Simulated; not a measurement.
# B6Cr2Th, PBE: a self-consistent calculation at fixed positions

Program: an electronic-structure code (development build), plane waves with its own PAW datasets. The cell is strained, with displaced atoms. It was generated, and needn't be a real material.

## Input

Lengths are in Å, energies in eV and positions fractional. Keys for the starting density, mixing and convergence are left out.

```yaml
crystal:
  lattice:
    - [-1.563383, 3.392531, 4.21409]
    - [3.179907, 0.023264, 0.001732]
    - [1.611936, 3.341678, -4.155685]
  atoms:
    - { symbol: B, position: [0.532025, 0.319124, 0.930265] }
    - { symbol: B, position: [0.079978, 0.28442, 0.451978] }
    - { symbol: B, position: [0.460622, 0.680927, 0.071129] }
    - { symbol: B, position: [0.914194, 0.692636, 0.54575] }
    - { symbol: Cr, position: [0.327195, 0.853063, 0.637643] }
    - { symbol: Cr, position: [0.624691, 0.155512, 0.337363] }
    - { symbol: Th, position: [0.022719, 0.005649, 0.014188] }
    - { symbol: B, position: [0.660985, 0.530152, 0.653859] }
    - { symbol: B, position: [0.366441, 0.522661, 0.341134] }
kpoints:
  mp_grid: { grid: [4, 6, 4], shift: [0.5, 0.5, 0.5] }
magnetization:
  spin_polarized: false
scf:
  occupations: { method: fermi_dirac }
  lower_state_search: "off"
hamiltonian:
  pseudopotentials: { kind: paw }
  xc: pbe
basis:
  ecutwfc: 420
```

## Result

- Free energy: -20928.8829 eV per cell, -2325.4314 eV per atom (its zero depends on the PAW datasets)
- Energy extrapolated to zero smearing: -20928.8281 eV per cell
- Valence electrons: 58
- k-points at the start of the run: 48
- Spin: not polarised

Electrons near each atom are the smooth valence density's integral over a sphere (radii in Å: B 1.15, Cr 1.40, Th 1.40). The spheres may overlap, only waves up to 11 Å⁻¹ are summed, and the values aren't ionic charges.

| Atom | Electrons |
|---|---|
| B 1 | 3.23 |
| B 2 | 3.15 |
| B 3 | 3.42 |
| B 4 | 3.24 |
| Cr 5 | 14.05 |
| Cr 6 | 14.21 |
| Th 7 | 8.72 |
| B 8 | 3.31 |
| B 9 | 3.49 |

Long-wave Fourier components of the smooth valence density, as the integral over the cell of the density times exp(-iG·r), in electrons:

| h k l | d, Å | Re | Im |
|---|---|---|---|
| 1 0 0 | 5.292 | -9.54 | -3.15 |
| 0 0 1 | 5.202 | -8.97 | -1.95 |
| 1 0 -1 | 4.185 | -2.18 | -1.42 |
| 1 0 1 | 3.366 | 16.8 | 3.45 |
| 0 1 0 | 2.973 | 9.84 | 0.00 |
| 1 -1 -1 | 2.971 | 10.0 | 0.96 |
| 0 1 1 | 2.891 | -13.6 | -1.62 |
| 1 -1 0 | 2.859 | -11.8 | -3.53 |
| 2 0 0 | 2.646 | 0.41 | -2.10 |
| 0 0 2 | 2.601 | -0.27 | -1.40 |
| 2 0 -1 | 2.594 | 17.6 | 3.36 |
| 1 0 -2 | 2.562 | 17.2 | 0.13 |
| 1 1 0 | 2.388 | 7.74 | -0.14 |
| 1 -1 -2 | 2.370 | 7.71 | 0.15 |

This state isn't known to be the ground state. Spin polarisation was switched off, and a magnetic state may lie much lower.
